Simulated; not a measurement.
# Tl2LaNi2, r2SCANh: a self-consistent calculation at fixed positions

Program: an electronic-structure code (development build), plane waves with its own PAW datasets. The cell is a known structure type with other elements put in, at an estimated volume. It was generated, and needn't be a real material.

## Input

Lengths are in Å, energies in eV and positions fractional. Keys for the starting density, mixing and convergence are left out.

```yaml
crystal:
  lattice:
    - [0.0, 4.362469, 0.0]
    - [4.362469, 0.0, 0.0]
    - [2.181235, 2.181235, -5.030298]
  atoms:
    - { symbol: Tl, position: [0.375, 0.375, 0.25] }
    - { symbol: Tl, position: [0.625, 0.625, 0.75] }
    - { symbol: La, position: [0.0, 0.0, 0.0] }
    - { symbol: Ni, position: [0.75, 0.25, 0.5] }
    - { symbol: Ni, position: [0.25, 0.75, 0.5] }
kpoints:
  mp_grid: { grid: [3, 3, 2], shift: [0, 0, 0] }
magnetization:
  spin_polarized: false
scf:
  occupations: { method: gaussian, width: 0.2405 }
hamiltonian:
  pseudopotentials: { kind: paw }
  xc: r2scanh
basis:
  ecutwfc: 500
```

## Result

The hybrid ran on the mesh above. Its free energy and density were then corrected to a 5×5×4 mesh, by adding the change that an r2SCAN run showed between the two meshes.

- Free energy: -40867.3405 eV per cell, -8173.4681 eV per atom (its zero depends on the PAW datasets)
- Valence electrons: 73
- k-points at the start of the run: 8
- Spin: not polarised

Electrons near each atom are the smooth valence density's integral over a sphere (radii in Å: Tl 1.40, La 1.40, Ni 1.38). The spheres may overlap, only waves up to 11 Å⁻¹ are summed, and the values aren't ionic charges.

| Atom | Electrons |
|---|---|
| Tl 1 | 11.78 |
| Tl 2 | 11.78 |
| La 3 | 8.17 |
| Ni 4 | 17.80 |
| Ni 5 | 17.80 |

Long-wave Fourier components of the smooth valence density, as its integral over the cell times exp(-iG·r), in electrons:

| h k l | d, Å | Re | Im |
|---|---|---|---|
| 0 0 1 | 5.030 | -25.2 | 0.00 |
| 0 1 1 | 4.002 | -6.72 | 0.00 |
| 1 0 1 | 4.002 | -6.72 | 0.00 |
| 0 1 0 | 4.002 | -6.73 | 0.00 |
| 1 0 0 | 4.002 | -6.73 | 0.00 |
| 1 -1 0 | 3.085 | -9.43 | 0.00 |
| 1 1 1 | 3.085 | -9.42 | 0.00 |
| 0 1 2 | 2.659 | 11.6 | 0.00 |
| 0 1 -1 | 2.659 | 11.6 | 0.00 |
| 1 0 2 | 2.659 | 11.6 | 0.00 |
| 1 0 -1 | 2.659 | 11.6 | 0.00 |
| 1 -1 1 | 2.630 | 28.6 | 0.00 |
| 1 -1 -1 | 2.630 | 28.6 | 0.00 |
| 1 1 2 | 2.630 | 28.6 | 0.00 |

This state isn't known to be the ground state.
